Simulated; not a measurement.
# CaAl2Ge2C2H4Hg2F2, a composed functional: a self-consistent calculation at fixed positions

Program: an electronic-structure code (development build), plane waves with its own PAW datasets. The cell is a stack of two films. It was generated, and needn't be a real material.

## Input

Lengths are in Å, energies in eV and positions fractional. Keys for the starting density, mixing and convergence are left out.

```yaml
crystal:
  lattice:
    - [7.18022, -0.089251, 0.01541]
    - [-0.053275, 4.162219, -0.024596]
    - [0.020211, -0.054044, 9.288174]
  atoms:
    - { symbol: Ca, position: [0.62333, 0.740117, 0.341101] }
    - { symbol: Al, position: [0.25301, 0.243231, 0.20388] }
    - { symbol: Al, position: [0.990575, 0.743418, 0.065666] }
    - { symbol: Ge, position: [0.891297, 0.24494, 0.202796] }
    - { symbol: Ge, position: [0.363538, 0.760785, 0.068074] }
    - { symbol: C, position: [0.628666, 0.365939, 0.646976] }
    - { symbol: C, position: [0.182571, 0.873066, 0.793852] }
    - { symbol: H, position: [0.600925, 0.113681, 0.62191] }
    - { symbol: H, position: [0.20577, 0.608137, 0.829532] }
    - { symbol: H, position: [0.650911, 0.395202, 0.759354] }
    - { symbol: H, position: [0.155307, 0.894188, 0.678064] }
    - { symbol: Hg, position: [0.844262, 0.493943, 0.559123] }
    - { symbol: Hg, position: [0.959915, 0.993877, 0.886812] }
    - { symbol: F, position: [0.471661, 0.551482, 0.600709] }
    - { symbol: F, position: [0.332497, 0.036045, 0.840155] }
kpoints:
  mp_grid: { grid: [3, 4, 2], shift: [0.5, 0.0, 0.5] }
magnetization:
  spin_polarized: false
scf:
  occupations: { method: fermi_dirac }
  lower_state_search: "off"
hamiltonian:
  pseudopotentials: { kind: paw }
  xc:
    exchange: { pbe: { weight: 1.0, kappa: 0.836, mu: 0.2703 } }
    correlation: lyp
basis:
  ecutwfc: 420
```

## Result

- Free energy: -41512.8455 eV per cell, -2767.5230 eV per atom (its zero depends on the PAW datasets)
- Energy extrapolated to zero smearing: -41512.7498 eV per cell
- Valence electrons: 110
- k-points at the start of the run: 12
- Spin: not polarised

Electrons near each atom are the smooth valence density's integral over a sphere (radii in Å: Ca 1.40, Al 1.40, Ge 1.40, C 1.06, H 0.66, Hg 1.40, F 0.96). The spheres may overlap, only waves up to 11 Å⁻¹ are summed, and the values aren't ionic charges.

| Atom | Electrons |
|---|---|
| Ca 1 | 8.43 |
| Al 2 | 2.03 |
| Al 3 | 3.13 |
| Ge 4 | 12.98 |
| Ge 5 | 12.89 |
| C 6 | 4.80 |
| C 7 | 4.97 |
| H 8 | 0.90 |
| H 9 | 0.81 |
| H 10 | 0.92 |
| H 11 | 0.88 |
| Hg 12 | 18.98 |
| Hg 13 | 19.15 |
| F 14 | 6.76 |
| F 15 | 6.88 |

Long-wave Fourier components of the smooth valence density, as its integral over the cell times exp(-iG·r), in electrons:

| h k l | d, Å | Re | Im |
|---|---|---|---|
| 0 0 1 | 9.288 | 7.25 | 9.31 |
| 1 0 0 | 7.178 | 14.0 | 13.9 |
| 1 0 1 | 5.691 | 14.7 | -19.3 |
| 1 0 -1 | 5.668 | 3.95 | -29.7 |
| 0 0 2 | 4.644 | 2.90 | -8.14 |
| 0 1 0 | 4.161 | 0.81 | 7.53 |
| 1 0 2 | 3.906 | 3.25 | 11.2 |
| 1 0 -2 | 3.892 | -6.39 | -8.86 |
| 0 1 -1 | 3.814 | 35.6 | -0.99 |
| 0 1 1 | 3.781 | 32.7 | 10.3 |
| 1 -1 0 | 3.640 | -3.00 | 0.56 |
| 2 0 0 | 3.589 | 7.50 | 34.6 |
| 1 1 0 | 3.561 | 24.1 | -32.1 |
| 1 -1 1 | 3.403 | 25.4 | 24.0 |

This state isn't known to be the ground state.
